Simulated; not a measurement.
# SnIr3N, a composed functional: a self-consistent calculation at fixed positions

Program: an electronic-structure code (development build), plane waves with its own PAW datasets. The cell is a known structure type with other elements put in, at an estimated volume. It was generated, and needn't be a real material.

## Input

Lengths are in Å, energies in eV and positions fractional. Keys for the starting density, mixing and convergence are left out.

```yaml
crystal:
  lattice:
    - [4.156064, 0.0, 0.0]
    - [0.0, 4.156064, 0.0]
    - [0.0, 0.0, 4.156064]
  atoms:
    - { symbol: Sn, position: [0.0, 0.0, 0.0] }
    - { symbol: Ir, position: [0.0, 0.5, 0.5], spin: 1.0 }
    - { symbol: Ir, position: [0.5, 0.0, 0.5], spin: 1.0 }
    - { symbol: Ir, position: [0.5, 0.5, 0.0], spin: 1.0 }
    - { symbol: "N", position: [0.5, 0.5, 0.5] }
kpoints:
  mp_grid: { grid: [4, 4, 4], shift: [0, 0, 0] }
magnetization:
  spin_polarized: true
scf:
  occupations: { method: fermi_dirac }
hamiltonian:
  pseudopotentials: { kind: paw }
  xc:
    exchange: pbe
    correlation: pbe
    exx: { coeff: 0.121, omega: 0.267 }
basis:
  ecutwfc: 420
```

## Result

- Free energy: -42215.1044 eV per cell, -8443.0209 eV per atom (its zero depends on the PAW datasets)
- Energy extrapolated to zero smearing: -42215.0247 eV per cell
- Valence electrons: 70
- k-points at the start of the run: 10
- Spin: collinear, with every site's spin moment under 0.01 μB

Electrons near each atom are the smooth valence density's integral over a sphere (radii in Å: Sn 1.40, Ir 1.40, N 1.02). The spheres may overlap, only waves up to 11 Å⁻¹ are summed, and the values aren't ionic charges.

| Atom | Electrons |
|---|---|
| Sn 1 | 12.25 |
| Ir 2 | 16.14 |
| Ir 3 | 16.14 |
| Ir 4 | 16.14 |
| N 5 | 5.20 |

Long-wave Fourier components of the smooth valence density, as its integral over the cell times exp(-iG·r), in electrons:

| h k l | d, Å | Re | Im |
|---|---|---|---|
| 0 0 1 | 4.156 | -6.41 | 0.00 |
| 0 1 0 | 4.156 | -6.41 | 0.00 |
| 1 0 0 | 4.156 | -6.41 | 0.00 |
| 0 1 1 | 2.939 | 1.33 | 0.00 |
| 0 1 -1 | 2.939 | 1.33 | 0.00 |
| 1 0 1 | 2.939 | 1.33 | 0.00 |
| 1 0 -1 | 2.939 | 1.33 | 0.00 |
| 1 1 0 | 2.939 | 1.33 | 0.00 |
| 1 -1 0 | 2.939 | 1.33 | 0.00 |
| 1 1 1 | 2.400 | 26.8 | 0.00 |
| 1 1 -1 | 2.400 | 26.8 | 0.00 |
| 1 -1 1 | 2.400 | 26.8 | 0.00 |
| 1 -1 -1 | 2.400 | 26.8 | 0.00 |
| 0 0 2 | 2.078 | 26.0 | 0.00 |

This state isn't known to be the ground state.
